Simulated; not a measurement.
# Cu5Dy, PBE +U: a self-consistent calculation at fixed positions

Program: an electronic-structure code (development build), plane waves with its own PAW datasets. The cell is a known structure type with other elements put in, at an estimated volume. It was generated, and needn't be a real material.

## Input

Lengths are in Å, energies in eV and positions fractional. Keys for the starting density, mixing and convergence are left out.

```yaml
crystal:
  lattice:
    - [2.4855028, 4.30501171, 0.0]
    - [-2.4855028, 4.30501171, 0.0]
    - [0.0, 0.0, 4.15941228]
  atoms:
    - { symbol: Cu, position: [0.3333, 0.3334, 0.0], spin: 1.0 }
    - { symbol: Cu, position: [0.6666, 0.6667, 0.0], spin: 1.0 }
    - { symbol: Cu, position: [0.5, 0.5, 0.5], spin: 1.0 }
    - { symbol: Cu, position: [0.5, 0.0, 0.5], spin: 1.0 }
    - { symbol: Cu, position: [0.0, 0.5, 0.5], spin: 1.0 }
    - { symbol: Dy, position: [0.0, 0.0, 0.0], spin: 5.0 }
kpoints:
  mp_grid: { grid: [4, 4, 4], shift: [0.0, 0.0, 0.0] }
magnetization:
  spin_polarized: true
scf:
  occupations: { method: gaussian, width: 0.1259 }
hamiltonian:
  pseudopotentials: { kind: paw }
  xc: pbe
  hubbard:
    projectors: all-electron-ortho-atomic
    sites:
      - { species: Cu, l: d, u_eff: 3.54 }
      - { species: Dy, l: f, u_eff: 4.58 }
basis:
  ecutwfc: 420
```

## Result

- Free energy: -43729.7707 eV per cell, -7288.2951 eV per atom (its zero depends on the PAW datasets)
- Energy extrapolated to zero smearing: -43729.7510 eV per cell
- Valence electrons: 115
- k-points at the start of the run: 36 (the crystal's symmetry wasn't imposed)
- Spin: collinear
- Total spin moment of the cell: about 5.6 μB

Electrons near each atom are the smooth valence density's integral over a sphere (radii in Å: Cu 1.40, Dy 1.40). The spheres may overlap, only waves up to 11 Å⁻¹ are summed, and the values aren't ionic charges. The spin moments are the program's own, from other spheres that don't overlap.

| Atom | Electrons | Spin moment, μB |
|---|---|---|
| Cu 1 | 18.81 | 0.02 |
| Cu 2 | 18.81 | 0.02 |
| Cu 3 | 18.89 | 0.04 |
| Cu 4 | 18.89 | 0.04 |
| Cu 5 | 18.89 | 0.04 |
| Dy 6 | 17.67 | 5.10 |

Long-wave Fourier components of the smooth valence density, as its integral over the cell times exp(-iG·r), in electrons:

| h k l | d, Å | Re | Im |
|---|---|---|---|
| 0 1 0 | 4.305 | -17.8 | 0.01 |
| 1 0 0 | 4.305 | -17.8 | -0.01 |
| 1 1 0 | 4.305 | -17.8 | 0.00 |
| 0 0 1 | 4.159 | -1.25 | 0.00 |
| 0 1 1 | 2.991 | 12.4 | 0.00 |
| 0 1 -1 | 2.991 | 12.4 | 0.00 |
| 1 0 1 | 2.991 | 12.4 | 0.00 |
| 1 0 -1 | 2.991 | 12.4 | 0.00 |
| 1 1 1 | 2.991 | 12.4 | 0.00 |
| 1 1 -1 | 2.991 | 12.4 | 0.00 |
| 1 -1 0 | 2.486 | 23.9 | 0.02 |
| 1 2 0 | 2.486 | 23.9 | -0.01 |
| 2 1 0 | 2.486 | 23.9 | 0.01 |
| 0 2 0 | 2.152 | 33.4 | 0.01 |

This state isn't known to be the ground state. An open f shell has many self-consistent states, and a run often ends in a higher one.
